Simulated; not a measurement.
# Ag2Se4Al2, Hartree-Fock: a self-consistent calculation at fixed positions

Program: an electronic-structure code (development build), plane waves with its own PAW datasets. The cell is strained, with displaced atoms. It was generated, and needn't be a real material.

## Input

Lengths are in Å, energies in eV and positions fractional. Keys for the starting density, mixing and convergence are left out.

```yaml
crystal:
  lattice:
    - [0.004651, 6.031881, -0.006697]
    - [5.945357, 0.004651, 0.029622]
    - [2.948272, 3.024309, -5.372395]
  atoms:
    - { symbol: Ag, position: [0.01877, 0.012093, 0.010224] }
    - { symbol: Ag, position: [0.740967, 0.323288, 0.505187] }
    - { symbol: Se, position: [0.358823, 0.379107, 0.747041] }
    - { symbol: Se, position: [0.649447, 0.127619, 0.267085] }
    - { symbol: Se, position: [0.87627, 0.879571, 0.772075] }
    - { symbol: Se, position: [0.135033, 0.539722, 0.221061] }
    - { symbol: Al, position: [0.492036, 0.4282, 0.044294] }
    - { symbol: Al, position: [0.312863, 0.763391, 0.489244] }
kpoints:
  mp_grid: { grid: [2, 2, 2], shift: [0, 0, 0] }
magnetization:
  spin_polarized: false
scf:
  occupations: { method: fermi_dirac }
hamiltonian:
  pseudopotentials: { kind: paw }
  xc: hf
basis:
  ecutwfc: 420
```

## Result

The hybrid ran on the mesh above. Its free energy and density were then corrected to a 4×4×4 mesh, by adding the change that a PBE run showed between the two meshes.

- Free energy: -37840.5922 eV per cell, -4730.0740 eV per atom (its zero depends on the PAW datasets)
- Valence electrons: 108
- k-points at the start of the run: 8
- Spin: not polarised

Electrons near each atom are the smooth valence density's integral over a sphere (radii in Å: Ag 1.40, Se 1.40, Al 1.40). The spheres may overlap, only waves up to 11 Å⁻¹ are summed, and the values aren't ionic charges.

| Atom | Electrons |
|---|---|
| Ag 1 | 18.30 |
| Ag 2 | 18.54 |
| Se 3 | 15.47 |
| Se 4 | 15.32 |
| Se 5 | 15.03 |
| Se 6 | 15.44 |
| Al 7 | 2.13 |
| Al 8 | 1.85 |

Long-wave Fourier components of the smooth valence density, as the integral over the cell of the density times exp(-iG·r), in electrons:

| h k l | d, Å | Re | Im |
|---|---|---|---|
| 0 0 1 | 5.384 | 2.67 | -0.77 |
| 1 0 1 | 5.267 | 21.6 | -19.0 |
| 1 0 0 | 5.257 | 15.4 | 12.7 |
| 0 1 0 | 5.226 | 3.95 | -21.6 |
| 0 1 1 | 5.183 | 14.0 | 17.3 |
| 1 1 1 | 4.237 | -1.81 | 8.70 |
| 1 -1 0 | 4.231 | 4.34 | 2.83 |
| 1 -1 1 | 3.341 | 33.8 | 49.6 |
| 1 1 0 | 3.339 | 23.1 | 37.3 |
| 1 1 2 | 3.321 | 28.2 | -52.1 |
| 1 -1 -1 | 3.313 | 20.7 | -35.6 |
| 1 0 2 | 3.087 | 3.92 | 8.28 |
| 0 1 -1 | 3.086 | 21.7 | 10.8 |
| 1 0 -1 | 3.081 | 15.6 | -14.9 |

This state isn't known to be the ground state.
